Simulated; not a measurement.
# KAg2PSe4, Hartree-Fock: a self-consistent calculation at fixed positions

Program: an electronic-structure code (development build), plane waves with its own PAW datasets. The cell is a known structure type with other elements put in, then strained and with its atoms displaced. It was generated, and needn't be a real material.

## Input

Lengths are in Å, energies in eV and positions fractional. Keys for the starting density, mixing and convergence are left out.

```yaml
crystal:
  lattice:
    - [-3.364999, 3.411915, 4.167891]
    - [3.360207, -3.349906, 4.113538]
    - [3.414067, 3.398975, -4.117437]
  atoms:
    - { symbol: K, position: [0.499931, 0.482516, 0.003754] }
    - { symbol: Ag, position: [0.759436, 0.240041, 0.51751] }
    - { symbol: Ag, position: [0.249357, 0.762112, 0.519879] }
    - { symbol: P, position: [0.005846, 0.996639, 0.013787] }
    - { symbol: Se, position: [0.324683, 0.336007, 0.361895] }
    - { symbol: Se, position: [0.670934, 0.042257, 0.015355] }
    - { symbol: Se, position: [0.96478, 0.942571, 0.633185] }
    - { symbol: Se, position: [0.044326, 0.657671, 0.005941] }
kpoints:
  mp_grid: { grid: [2, 2, 3], shift: [0, 0, 0] }
magnetization:
  spin_polarized: false
scf:
  occupations: { method: fermi_dirac }
hamiltonian:
  pseudopotentials: { kind: paw }
  xc: hf
basis:
  ecutwfc: 420
```

## Result

The hybrid ran on the mesh above. Its free energy and density were then corrected to a 4×4×4 mesh, by adding the change that a PBE run showed between the two meshes.

- Free energy: -39053.6042 eV per cell, -4881.7005 eV per atom (its zero depends on the PAW datasets)
- Valence electrons: 116
- k-points at the start of the run: 8
- Spin: not polarised

Electrons near each atom are the smooth valence density's integral over a sphere (radii in Å: K 1.40, Ag 1.40, P 1.39, Se 1.40). The spheres may overlap, only waves up to 11 Å⁻¹ are summed, and the values aren't ionic charges.

| Atom | Electrons |
|---|---|
| K 1 | 7.84 |
| Ag 2 | 18.10 |
| Ag 3 | 18.17 |
| P 4 | 5.28 |
| Se 5 | 15.31 |
| Se 6 | 15.27 |
| Se 7 | 15.33 |
| Se 8 | 15.30 |

Long-wave Fourier components of the smooth valence density, as its integral over the cell times exp(-iG·r), in electrons:

| h k l | d, Å | Re | Im |
|---|---|---|---|
| 1 0 0 | 5.299 | 11.4 | -1.10 |
| 1 0 -1 | 5.246 | 7.39 | -0.81 |
| 0 1 0 | 5.240 | 10.2 | 0.25 |
| 0 1 -1 | 5.222 | 8.59 | -2.51 |
| 0 0 1 | 4.838 | -12.6 | 1.22 |
| 1 -1 0 | 4.768 | -14.6 | -0.24 |
| 1 1 -1 | 4.140 | -35.4 | -2.16 |
| 1 -1 1 | 3.405 | 4.78 | -2.65 |
| 1 -1 -1 | 3.387 | 0.13 | 2.74 |
| 1 1 0 | 3.161 | 30.8 | 37.2 |
| 2 0 -1 | 3.144 | 31.8 | -35.5 |
| 1 1 -2 | 3.131 | 27.0 | 40.0 |
| 0 2 -1 | 3.109 | 34.2 | -32.5 |
| 1 0 1 | 2.882 | -10.9 | 22.6 |

This state isn't known to be the ground state.
